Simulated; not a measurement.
# Hg2Sr, r2SCAN: a self-consistent calculation at fixed positions

Program: an electronic-structure code (development build), plane waves with its own PAW datasets. The cell is a slab in vacuum. It was generated, and needn't be a real material.

## Input

Lengths are in Å, energies in eV and positions fractional. Keys for the starting density, mixing and convergence are left out.

```yaml
crystal:
  lattice:
    - [3.884423, 0.0, 0.0]
    - [-0.0223, 4.949993, 0.0]
    - [0.0, 0.0, 13.230332]
  atoms:
    - { symbol: Hg, position: [0.455338, 0.9322, 0.271394] }
    - { symbol: Hg, position: [0.490044, 0.429233, 0.155881] }
    - { symbol: Sr, position: [0.006827, 0.921404, 0.045673] }
kpoints:
  mp_grid: { grid: [5, 4, 1], shift: [0.5, 0.0, 0.0] }
magnetization:
  spin_polarized: false
scf:
  occupations: { method: fermi_dirac }
  lower_state_search: "off"
hamiltonian:
  pseudopotentials: { kind: paw }
  xc: r2scan
basis:
  ecutwfc: 500
```

## Result

- Free energy: -31210.5629 eV per cell, -10403.5210 eV per atom (its zero depends on the PAW datasets)
- Energy extrapolated to zero smearing: -31210.5353 eV per cell
- Valence electrons: 50
- k-points at the start of the run: 11
- Spin: not polarised

Electrons near each atom are the smooth valence density's integral over a sphere (radii in Å: Hg 1.40, Sr 1.40). The spheres may overlap, only waves up to 11 Å⁻¹ are summed, and the values aren't ionic charges.

| Atom | Electrons |
|---|---|
| Hg 1 | 18.53 |
| Hg 2 | 18.59 |
| Sr 3 | 7.94 |

Long-wave Fourier components of the smooth valence density, as its integral over the cell times exp(-iG·r), in electrons:

| h k l | d, Å | Re | Im |
|---|---|---|---|
| 0 0 1 | 13.230 | 17.3 | -38.2 |
| 0 0 2 | 6.615 | -17.4 | -16.3 |
| 0 1 0 | 4.950 | 6.09 | 2.94 |
| 0 1 1 | 4.636 | -2.81 | -5.90 |
| 0 1 -1 | 4.636 | -6.30 | 2.35 |
| 0 0 3 | 4.410 | -5.08 | 6.32 |
| 0 1 2 | 3.963 | -9.79 | 12.1 |
| 0 1 -2 | 3.963 | 2.36 | -14.5 |
| 1 0 0 | 3.884 | -23.5 | -5.32 |
| 1 0 1 | 3.727 | -5.81 | 24.1 |
| 1 0 -1 | 3.727 | 3.87 | -24.5 |
| 1 0 2 | 3.350 | 22.0 | 10.1 |
| 1 0 -2 | 3.350 | 21.9 | -2.54 |
| 0 0 4 | 3.308 | 4.10 | -2.27 |

This state isn't known to be the ground state.
